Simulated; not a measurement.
# VF6Cs2P, a composed functional: a self-consistent calculation at fixed positions

Program: an electronic-structure code (development build), plane waves with its own PAW datasets. The cell is a crystal's, with a point defect. It was generated, and needn't be a real material.

## Input

Lengths are in Å, energies in eV and positions fractional. Keys for the starting density, mixing and convergence are left out.

```yaml
crystal:
  lattice:
    - [3.272401, 5.543536, 0.057111]
    - [-3.313417, 5.567217, -0.00313]
    - [0.047327, 0.024485, 5.063246]
  atoms:
    - { symbol: V, position: [0.990831, 0.01486, 0.979562] }
    - { symbol: F, position: [0.120557, 0.732236, 0.192984] }
    - { symbol: F, position: [0.142417, 0.136657, 0.186202] }
    - { symbol: F, position: [0.680351, 0.17128, 0.206454] }
    - { symbol: F, position: [0.864385, 0.265466, 0.813554] }
    - { symbol: F, position: [0.302424, 0.826179, 0.797196] }
    - { symbol: F, position: [0.870228, 0.840107, 0.845078] }
    - { symbol: Cs, position: [0.325843, 0.331761, 0.688337] }
    - { symbol: Cs, position: [0.693841, 0.681824, 0.282906] }
    - { symbol: P, position: [0.86531, 0.024916, 0.408906] }
kpoints:
  mp_grid: { grid: [3, 3, 4], shift: [0.5, 0.5, 0.5] }
magnetization:
  spin_polarized: false
scf:
  occupations: { method: fermi_dirac }
  lower_state_search: "off"
hamiltonian:
  pseudopotentials: { kind: paw }
  xc: { exchange: { slater: 0.53, rpw86: 0.47 }, correlation: lyp }
total_charge: 1
basis:
  ecutwfc: 420
```

## Result

- Free energy: -19572.8031 eV per cell, -1957.2803 eV per atom (its zero depends on the PAW datasets)
- Energy extrapolated to zero smearing: -19572.7186 eV per cell
- Valence electrons: 77
- k-points at the start of the run: 18
- Spin: not polarised

Electrons near each atom are the smooth valence density's integral over a sphere (radii in Å: V 1.40, F 0.96, Cs 1.40, P 1.39). The spheres may overlap, only waves up to 11 Å⁻¹ are summed, and the values aren't ionic charges.

| Atom | Electrons |
|---|---|
| V 1 | 14.22 |
| F 2 | 6.67 |
| F 3 | 6.67 |
| F 4 | 6.87 |
| F 5 | 6.76 |
| F 6 | 6.61 |
| F 7 | 6.70 |
| Cs 8 | 6.61 |
| Cs 9 | 6.63 |
| P 10 | 5.85 |

Long-wave Fourier components of the smooth valence density, as its integral over the cell times exp(-iG·r), in electrons:

| h k l | d, Å | Re | Im |
|---|---|---|---|
| 0 1 0 | 5.683 | 21.3 | -0.48 |
| 1 0 0 | 5.646 | 21.1 | 3.15 |
| 1 1 0 | 5.555 | 19.8 | 3.37 |
| 0 0 1 | 5.062 | 18.9 | -1.38 |
| 1 0 1 | 3.809 | 17.7 | 0.14 |
| 0 1 -1 | 3.801 | 13.0 | 2.32 |
| 1 1 1 | 3.760 | 14.5 | 0.35 |
| 0 1 1 | 3.760 | 12.5 | -0.14 |
| 1 0 -1 | 3.731 | 11.5 | 0.47 |
| 1 1 -1 | 3.724 | 11.4 | -3.15 |
| 1 -1 0 | 3.292 | 7.87 | 0.77 |
| 1 2 0 | 3.238 | 8.15 | -1.99 |
| 2 1 0 | 3.218 | 5.74 | 0.89 |
| 0 2 0 | 2.842 | -13.1 | -2.34 |

This state isn't known to be the ground state.
